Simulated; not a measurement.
# Ba2Hg2S2O2, HSE06: a self-consistent calculation at fixed positions

Program: an electronic-structure code (development build), plane waves with its own PAW datasets. The cell is a known structure type with other elements put in, at an estimated volume. It was generated, and needn't be a real material.

## Input

Lengths are in Å, energies in eV and positions fractional. Keys for the starting density, mixing and convergence are left out.

```yaml
crystal:
  lattice:
    - [4.156133, 0.0, 0.0]
    - [2.078066, -6.742137, 0.0]
    - [0.0, 0.0, -6.417411]
  atoms:
    - { symbol: Ba, position: [0.39205, 0.2159, 0.75] }
    - { symbol: Ba, position: [0.60795, 0.7841, 0.25] }
    - { symbol: Hg, position: [0.09778, 0.80444, 0.75] }
    - { symbol: Hg, position: [0.90222, 0.19556, 0.25] }
    - { symbol: S, position: [0.69394, 0.61212, 0.75] }
    - { symbol: S, position: [0.30606, 0.38788, 0.25] }
    - { symbol: O, position: [0.0, 0.0, 0.0] }
    - { symbol: O, position: [0.0, 0.0, 0.5] }
kpoints:
  mp_grid: { grid: [3, 2, 2], shift: [0, 0, 0] }
magnetization:
  spin_polarized: false
scf:
  occupations: { method: fermi_dirac }
hamiltonian:
  pseudopotentials: { kind: paw }
  xc: hse06
basis:
  ecutwfc: 420
```

## Result

The hybrid ran on the mesh above. Its free energy and density were then corrected to a 5×3×3 mesh, by adding the change that a PBE run showed between the two meshes.

- Free energy: -42486.3878 eV per cell, -5310.7985 eV per atom (its zero depends on the PAW datasets)
- Valence electrons: 84
- k-points at the start of the run: 8
- Spin: not polarised

Electrons near each atom are the smooth valence density's integral over a sphere (radii in Å: Ba 1.40, Hg 1.40, S 1.32, O 0.95). The spheres may overlap, only waves up to 11 Å⁻¹ are summed, and the values aren't ionic charges.

| Atom | Electrons |
|---|---|
| Ba 1 | 7.29 |
| Ba 2 | 7.29 |
| Hg 3 | 18.90 |
| Hg 4 | 18.90 |
| S 5 | 5.41 |
| S 6 | 5.41 |
| O 7 | 5.69 |
| O 8 | 5.69 |

Long-wave Fourier components of the smooth valence density, as its integral over the cell times exp(-iG·r), in electrons:

| h k l | d, Å | Re | Im |
|---|---|---|---|
| 0 1 0 | 6.742 | 18.9 | 0.00 |
| 0 1 1 | 4.648 | -24.4 | 0.00 |
| 0 1 -1 | 4.648 | 24.4 | 0.00 |
| 1 0 0 | 3.972 | 24.4 | 0.00 |
| 1 1 0 | 3.972 | 24.4 | 0.00 |
| 1 0 1 | 3.377 | 14.9 | 0.00 |
| 1 0 -1 | 3.377 | -14.9 | 0.00 |
| 1 1 1 | 3.377 | -14.9 | 0.00 |
| 1 1 -1 | 3.377 | 14.9 | 0.00 |
| 0 2 0 | 3.371 | -17.8 | 0.00 |
| 0 0 2 | 3.209 | -30.2 | 0.00 |
| 1 2 0 | 3.051 | 10.3 | 0.00 |
| 1 -1 0 | 3.051 | 10.3 | 0.00 |
| 0 2 1 | 2.984 | -7.58 | 0.00 |

This state isn't known to be the ground state.
